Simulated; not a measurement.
# Hg2In4S8, PBE: a self-consistent calculation at fixed positions

Program: an electronic-structure code (development build), plane waves with its own PAW datasets. The cell is strained, with displaced atoms. It was generated, and needn't be a real material.

## Input

Lengths are in Å, energies in eV and positions fractional. Keys for the starting density, mixing and convergence are left out.

```yaml
crystal:
  lattice:
    - [-0.04873, 5.305085, 5.385292]
    - [5.292323, -0.027842, 5.364404]
    - [5.333039, 5.324913, -0.068558]
  atoms:
    - { symbol: Hg, position: [0.00628, 0.994735, 0.001442] }
    - { symbol: Hg, position: [0.25682, 0.244865, 0.25797] }
    - { symbol: In, position: [0.612443, 0.6407, 0.612215] }
    - { symbol: In, position: [0.125781, 0.621807, 0.628332] }
    - { symbol: In, position: [0.634837, 0.623291, 0.125075] }
    - { symbol: In, position: [0.624363, 0.111868, 0.624822] }
    - { symbol: S, position: [0.394038, 0.400533, 0.384748] }
    - { symbol: S, position: [0.422138, 0.852362, 0.86055] }
    - { symbol: S, position: [0.382693, 0.378383, 0.848085] }
    - { symbol: S, position: [0.854079, 0.405628, 0.872398] }
    - { symbol: S, position: [0.837496, 0.385664, 0.383399] }
    - { symbol: S, position: [0.862923, 0.872538, 0.853551] }
    - { symbol: S, position: [0.388339, 0.828353, 0.40019] }
    - { symbol: S, position: [0.869697, 0.845124, 0.412659] }
kpoints:
  mp_grid: { grid: [3, 3, 3], shift: [0.0, 0.0, 0.5] }
magnetization:
  spin_polarized: false
scf:
  occupations: { method: fermi_dirac }
  lower_state_search: "off"
hamiltonian:
  pseudopotentials: { kind: paw }
  xc: pbe
basis:
  ecutwfc: 420
```

## Result

- Free energy: -57239.9182 eV per cell, -4088.5656 eV per atom (its zero depends on the PAW datasets)
- Energy extrapolated to zero smearing: -57239.9179 eV per cell
- Valence electrons: 140
- k-points at the start of the run: 14
- Spin: not polarised

Electrons near each atom are the smooth valence density's integral over a sphere (radii in Å: Hg 1.40, In 1.40, S 1.32). The spheres may overlap, only waves up to 11 Å⁻¹ are summed, and the values aren't ionic charges.

| Atom | Electrons |
|---|---|
| Hg 1 | 18.57 |
| Hg 2 | 18.55 |
| In 3 | 11.64 |
| In 4 | 11.57 |
| In 5 | 11.59 |
| In 6 | 11.55 |
| S 7 | 5.44 |
| S 8 | 5.45 |
| S 9 | 5.38 |
| S 10 | 5.38 |
| S 11 | 5.40 |
| S 12 | 5.43 |
| S 13 | 5.50 |
| S 14 | 5.43 |

Long-wave Fourier components of the smooth valence density, as the integral over the cell of the density times exp(-iG·r), in electrons:

| h k l | d, Å | Re | Im |
|---|---|---|---|
| 0 0 1 | 6.236 | -2.53 | 0.73 |
| 1 0 0 | 6.206 | -2.48 | 0.79 |
| 0 1 0 | 6.174 | -0.27 | 3.37 |
| 1 1 1 | 6.131 | -0.61 | -1.32 |
| 1 1 0 | 5.408 | -0.90 | -0.05 |
| 0 1 1 | 5.337 | -1.12 | 0.49 |
| 1 0 1 | 5.329 | 2.52 | 0.77 |
| 1 0 -1 | 3.831 | 30.0 | 0.50 |
| 0 1 -1 | 3.813 | 29.9 | -2.56 |
| 2 1 1 | 3.779 | 30.0 | -2.66 |
| 1 -1 0 | 3.774 | 29.8 | 0.04 |
| 1 1 2 | 3.768 | 29.8 | -2.31 |
| 1 2 1 | 3.767 | 30.0 | 0.30 |
| 1 1 -1 | 3.276 | 25.5 | -22.8 |

This state isn't known to be the ground state.
